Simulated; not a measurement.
# Ga3RuCaBaO8, a composed functional: a self-consistent calculation at fixed positions

Program: an electronic-structure code (development build), plane waves with its own PAW datasets. The cell is a crystal's, with a point defect. It was generated, and needn't be a real material.

## Input

Lengths are in Å, energies in eV and positions fractional. Keys for the starting density, mixing and convergence are left out.

```yaml
crystal:
  lattice:
    - [-0.09868, -0.116144, 5.384]
    - [3.862541, -4.755791, 2.716709]
    - [3.927725, 4.725768, -2.874518]
  atoms:
    - { symbol: Ga, position: [0.615008, 0.079271, 0.43082] }
    - { symbol: Ga, position: [0.280403, 0.849407, 0.512251] }
    - { symbol: Ga, position: [0.588563, 0.56873, 0.858962] }
    - { symbol: Ru, position: [0.294386, 0.473378, 0.103638] }
    - { symbol: Ca, position: [0.966005, 0.525455, 0.528025] }
    - { symbol: Ba, position: [0.966822, 0.975212, 0.970732] }
    - { symbol: O, position: [0.257681, 0.119545, 0.487674] }
    - { symbol: O, position: [0.947375, 0.869474, 0.52317] }
    - { symbol: O, position: [0.293729, 0.549987, 0.87379] }
    - { symbol: O, position: [0.952273, 0.466619, 0.132314] }
    - { symbol: O, position: [0.464675, 0.665418, 0.363174] }
    - { symbol: O, position: [0.779557, 0.293183, 0.683304] }
    - { symbol: O, position: [0.551803, 0.154518, 0.207427] }
    - { symbol: O, position: [0.622264, 0.814051, 0.810112] }
kpoints:
  mp_grid: { grid: [4, 3, 3], shift: [0.0, 0.0, 0.0] }
magnetization:
  spin_polarized: false
scf:
  occupations: { method: tetrahedron }
  lower_state_search: "off"
hamiltonian:
  pseudopotentials: { kind: paw }
  xc: { exchange: { slater: 0.46, b88: 0.54 }, correlation: lyp }
basis:
  ecutwfc: 420
```

## Result

- Free energy: -29138.1220 eV per cell, -2081.2944 eV per atom (its zero depends on the PAW datasets)
- Valence electrons: 123
- k-points at the start of the run: 19
- Spin: not polarised

Electrons near each atom are the smooth valence density's integral over a sphere (radii in Å: Ga 1.40, Ru 1.40, Ca 1.40, Ba 1.40, O 0.95). The spheres may overlap, only waves up to 11 Å⁻¹ are summed, and the values aren't ionic charges.

| Atom | Electrons |
|---|---|
| Ga 1 | 13.97 |
| Ga 2 | 14.14 |
| Ga 3 | 13.24 |
| Ru 4 | 15.73 |
| Ca 5 | 8.59 |
| Ba 6 | 7.47 |
| O 7 | 5.66 |
| O 8 | 5.83 |
| O 9 | 5.93 |
| O 10 | 5.60 |
| O 11 | 5.90 |
| O 12 | 5.60 |
| O 13 | 5.78 |
| O 14 | 5.72 |

Long-wave Fourier components of the smooth valence density, as its integral over the cell times exp(-iG·r), in electrons:

| h k l | d, Å | Re | Im |
|---|---|---|---|
| 0 1 0 | 6.011 | -9.87 | 9.37 |
| 0 0 1 | 5.960 | -10.5 | 0.30 |
| 1 1 -1 | 4.753 | -11.4 | -0.33 |
| 0 1 -1 | 4.679 | -17.0 | 0.34 |
| 1 0 0 | 4.576 | -14.1 | -4.45 |
| 1 0 -1 | 4.507 | 9.08 | -3.41 |
| 1 1 0 | 4.346 | 7.49 | 6.91 |
| 0 1 1 | 3.893 | -38.1 | -6.49 |
| 1 1 -2 | 3.299 | -9.05 | -2.72 |
| 1 2 -1 | 3.251 | -14.4 | -4.24 |
| 1 -1 0 | 3.196 | -8.63 | 7.91 |
| 1 0 1 | 3.122 | -12.5 | 1.66 |
| 1 0 -2 | 3.057 | 22.8 | 6.44 |
| 1 -1 -1 | 3.021 | 23.0 | 6.39 |

This state isn't known to be the ground state.
